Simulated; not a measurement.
# Bi2Li2F8, r2SCAN: a self-consistent calculation at fixed positions

Program: an electronic-structure code (development build), plane waves with its own PAW datasets. The cell is strained, with displaced atoms. It was generated, and needn't be a real material.

## Input

Lengths are in Å, energies in eV and positions fractional. Keys for the starting density, mixing and convergence are left out.

```yaml
crystal:
  lattice:
    - [-0.007745, 5.322385, 0.018408]
    - [5.353506, -0.007745, -0.027694]
    - [2.702447, 2.637667, -5.772901]
  atoms:
    - { symbol: Bi, position: [0.997277, 0.016477, 0.990822] }
    - { symbol: Bi, position: [0.75478, 0.242911, 0.502455] }
    - { symbol: Li, position: [0.510454, 0.495195, 0.996389] }
    - { symbol: Li, position: [0.24197, 0.758515, 0.498595] }
    - { symbol: F, position: [0.308027, 0.370262, 0.652067] }
    - { symbol: F, position: [0.152608, 0.292674, 0.173029] }
    - { symbol: F, position: [0.023912, 0.956736, 0.647561] }
    - { symbol: F, position: [0.686214, 0.588622, 0.165231] }
    - { symbol: F, position: [0.427852, 0.875745, 0.834907] }
    - { symbol: F, position: [0.622817, 0.975024, 0.330601] }
    - { symbol: F, position: [0.717422, 0.320934, 0.844877] }
    - { symbol: F, position: [0.065649, 0.683523, 0.34495] }
kpoints:
  mp_grid: { grid: [4, 4, 3], shift: [0.5, 0.0, 0.0] }
magnetization:
  spin_polarized: false
scf:
  occupations: { method: fermi_dirac }
  lower_state_search: "off"
hamiltonian:
  pseudopotentials: { kind: paw }
  xc: r2scan
basis:
  ecutwfc: 500
```

## Result

- Free energy: -31720.2525 eV per cell, -2643.3544 eV per atom (its zero depends on the PAW datasets)
- Energy extrapolated to zero smearing: -31720.2525 eV per cell
- Valence electrons: 92
- k-points at the start of the run: 24
- Spin: not polarised

Electrons near each atom are the smooth valence density's integral over a sphere (radii in Å: Bi 1.40, Li 1.40, F 0.96). The spheres may overlap, only waves up to 11 Å⁻¹ are summed, and the values aren't ionic charges.

| Atom | Electrons |
|---|---|
| Bi 1 | 12.36 |
| Bi 2 | 12.37 |
| Li 3 | 3.91 |
| Li 4 | 3.69 |
| F 5 | 6.73 |
| F 6 | 6.72 |
| F 7 | 6.73 |
| F 8 | 6.71 |
| F 9 | 6.72 |
| F 10 | 6.72 |
| F 11 | 6.73 |
| F 12 | 6.72 |

Long-wave Fourier components of the smooth valence density, as the integral over the cell of the density times exp(-iG·r), in electrons:

| h k l | d, Å | Re | Im |
|---|---|---|---|
| 0 0 1 | 5.768 | -1.24 | -0.14 |
| 0 1 1 | 4.875 | 9.29 | 9.69 |
| 1 0 0 | 4.845 | 8.58 | 8.07 |
| 0 1 0 | 4.837 | 9.35 | -10.0 |
| 1 0 1 | 4.820 | 6.28 | -6.59 |
| 1 -1 0 | 3.780 | 1.25 | 1.45 |
| 1 1 1 | 3.769 | 1.70 | -0.73 |
| 1 -1 -1 | 3.179 | 13.6 | 0.17 |
| 1 1 2 | 3.159 | 21.1 | 2.94 |
| 1 1 0 | 3.152 | 16.0 | -0.12 |
| 1 -1 1 | 3.144 | 19.8 | -0.42 |
| 0 1 2 | 3.138 | -2.42 | 1.63 |
| 1 0 -1 | 3.127 | -4.46 | 3.13 |
| 0 1 -1 | 3.108 | -5.17 | -3.98 |

This state isn't known to be the ground state.
